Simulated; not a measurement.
# SOC2AlNIH5, a composed functional: a self-consistent calculation at fixed positions

Program: an electronic-structure code (development build), plane waves with its own PAW datasets. The system is an isolated atom, molecule or cluster in a periodic box.

## Input

Lengths are in Å, energies in eV and positions fractional. Keys for the starting density, mixing and convergence are left out.

```yaml
crystal:
  lattice:
    - [11.469729, 0.0, 0.0]
    - [0.0, 14.52054, 0.0]
    - [0.0, 0.0, 12.592277]
  atoms:
    - { symbol: S, position: [0.496807564, 0.635848876, 0.694315621] }
    - { symbol: O, position: [0.459033179, 0.655812292, 0.562951169] }
    - { symbol: C, position: [0.526607834, 0.594875613, 0.496302633] }
    - { symbol: Al, position: [0.435251474, 0.48240115, 0.474767277] }
    - { symbol: "N", position: [0.360303968, 0.388935521, 0.456821571] }
    - { symbol: C, position: [0.388640255, 0.317302667, 0.380397173] }
    - { symbol: I, position: [0.669682776, 0.739083455, 0.699129154] }
    - { symbol: H, position: [0.61238547, 0.576156139, 0.532557167] }
    - { symbol: H, position: [0.540291535, 0.626687585, 0.425487313] }
    - { symbol: H, position: [0.474552549, 0.291703263, 0.393681532] }
    - { symbol: H, position: [0.389236954, 0.350404293, 0.300870846] }
    - { symbol: H, position: [0.330317224, 0.260916545, 0.379153473] }
kpoints:
  mp_grid: { grid: [1, 1, 1], shift: [0.0, 0.0, 0.0] }
magnetization:
  spin_polarized: false
scf:
  occupations: { method: cold, width: 0.0904 }
  lower_state_search: "off"
hamiltonian:
  pseudopotentials: { kind: paw }
  xc: { exchange: { rpbe: 0.5, pbe: 0.5 }, correlation: pbe }
basis:
  ecutwfc: 420
```

## Result

- Free energy: -10491.6293 eV per cell, -874.3024 eV per atom (its zero depends on the PAW datasets)
- Energy extrapolated to zero smearing: -10491.6293 eV per cell
- Valence electrons: 50
- k-points at the start of the run: 1
- Spin: not polarised

Electrons near each atom are the smooth valence density's integral over a sphere (radii in Å: S 1.32, O 0.95, C 1.06, Al 1.40, N 1.02, I 1.40, H 0.66). The spheres may overlap, only waves up to 11 Å⁻¹ are summed, and the values aren't ionic charges.

| Atom | Electrons |
|---|---|
| S 1 | 5.43 |
| O 2 | 5.78 |
| C 3 | 4.62 |
| Al 4 | 3.03 |
| N 5 | 5.10 |
| C 6 | 4.74 |
| I 7 | 15.03 |
| H 8 | 0.84 |
| H 9 | 0.98 |
| H 10 | 0.92 |
| H 11 | 0.87 |
| H 12 | 0.93 |

Long-wave Fourier components of the smooth valence density, as its integral over the cell times exp(-iG·r), in electrons:

| h k l | d, Å | Re | Im |
|---|---|---|---|
| 0 1 0 | 14.521 | -22.0 | 19.2 |
| 0 0 1 | 12.592 | -30.3 | 16.3 |
| 1 0 0 | 11.470 | -35.2 | 5.04 |
| 0 1 1 | 9.513 | -9.18 | -8.74 |
| 0 1 -1 | 9.513 | 42.5 | -4.12 |
| 1 1 0 | 9.001 | -1.81 | -8.54 |
| 1 -1 0 | 9.001 | 37.5 | 16.6 |
| 1 0 1 | 8.479 | 6.53 | -6.45 |
| 1 0 -1 | 8.479 | 39.4 | 12.4 |
| 1 1 1 | 7.322 | 13.6 | -4.86 |
| 1 1 -1 | 7.322 | -23.3 | 8.30 |
| 1 -1 1 | 7.322 | -35.6 | 1.83 |
| 1 -1 -1 | 7.322 | -8.93 | -20.6 |
| 0 2 0 | 7.260 | -17.8 | -7.85 |

This state isn't known to be the ground state.
